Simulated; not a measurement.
# O6KClAs4, a composed functional: a self-consistent calculation at fixed positions

Program: an electronic-structure code (development build), plane waves with its own PAW datasets. The cell is strained, with displaced atoms. It was generated, and needn't be a real material.

## Input

Lengths are in Å, energies in eV and positions fractional. Keys for the starting density, mixing and convergence are left out.

```yaml
crystal:
  lattice:
    - [5.292006, 0.023707, -0.021152]
    - [-2.625472, 4.520826, 0.024617]
    - [-0.035763, 0.027413, 9.199747]
  atoms:
    - { symbol: O, position: [0.498136, 0.005389, 0.301854] }
    - { symbol: O, position: [0.48083, 0.507597, 0.311252] }
    - { symbol: O, position: [0.029635, 0.518801, 0.289814] }
    - { symbol: O, position: [0.983881, 0.481877, 0.701308] }
    - { symbol: O, position: [0.484195, 0.52007, 0.681419] }
    - { symbol: O, position: [0.508539, 0.024101, 0.676014] }
    - { symbol: K, position: [0.003995, 0.003638, 0.510207] }
    - { symbol: Cl, position: [0.994272, 0.008953, 0.004332] }
    - { symbol: As, position: [0.33773, 0.65099, 0.22759] }
    - { symbol: As, position: [0.667636, 0.371889, 0.189621] }
    - { symbol: As, position: [0.315037, 0.652285, 0.815014] }
    - { symbol: As, position: [0.664588, 0.316251, 0.799503] }
kpoints:
  mp_grid: { grid: [4, 4, 2], shift: [0.5, 0.5, 0.0] }
magnetization:
  spin_polarized: false
scf:
  occupations: { method: fermi_dirac }
  lower_state_search: "off"
hamiltonian:
  pseudopotentials: { kind: paw }
  xc: { exchange: r2scan, correlation: pbesol }
basis:
  ecutwfc: 500
```

## Result

- Free energy: -25529.5877 eV per cell, -2127.4656 eV per atom (its zero depends on the PAW datasets)
- Energy extrapolated to zero smearing: -25529.5877 eV per cell
- Valence electrons: 112
- k-points at the start of the run: 16
- Spin: not polarised

Electrons near each atom are the smooth valence density's integral over a sphere (radii in Å: O 0.95, K 1.40, Cl 1.28, As 1.40). The spheres may overlap, only waves up to 11 Å⁻¹ are summed, and the values aren't ionic charges.

| Atom | Electrons |
|---|---|
| O 1 | 5.80 |
| O 2 | 6.14 |
| O 3 | 6.08 |
| O 4 | 5.85 |
| O 5 | 5.67 |
| O 6 | 5.73 |
| K 7 | 7.78 |
| Cl 8 | 6.17 |
| As 9 | 17.52 |
| As 10 | 14.28 |
| As 11 | 14.35 |
| As 12 | 15.06 |

Long-wave Fourier components of the smooth valence density, as its integral over the cell times exp(-iG·r), in electrons:

| h k l | d, Å | Re | Im |
|---|---|---|---|
| 0 0 1 | 9.199 | 3.18 | -0.83 |
| 0 0 2 | 4.600 | -50.0 | 0.93 |
| 1 0 0 | 4.588 | -22.3 | -1.99 |
| 1 -1 0 | 4.552 | -20.3 | 2.38 |
| 0 1 0 | 4.532 | -25.8 | -0.45 |
| 1 0 -1 | 4.112 | -0.70 | -0.24 |
| 1 0 1 | 4.100 | -4.96 | 3.92 |
| 1 -1 -1 | 4.096 | -5.57 | 2.21 |
| 0 1 1 | 4.076 | -2.15 | 2.50 |
| 1 -1 1 | 4.064 | -4.31 | -5.46 |
| 0 1 -1 | 4.056 | -10.9 | -4.85 |
| 1 0 -2 | 3.255 | 24.0 | 3.39 |
| 1 -1 -2 | 3.252 | 37.3 | 2.14 |
| 1 0 2 | 3.242 | 36.3 | 1.12 |

This state isn't known to be the ground state.
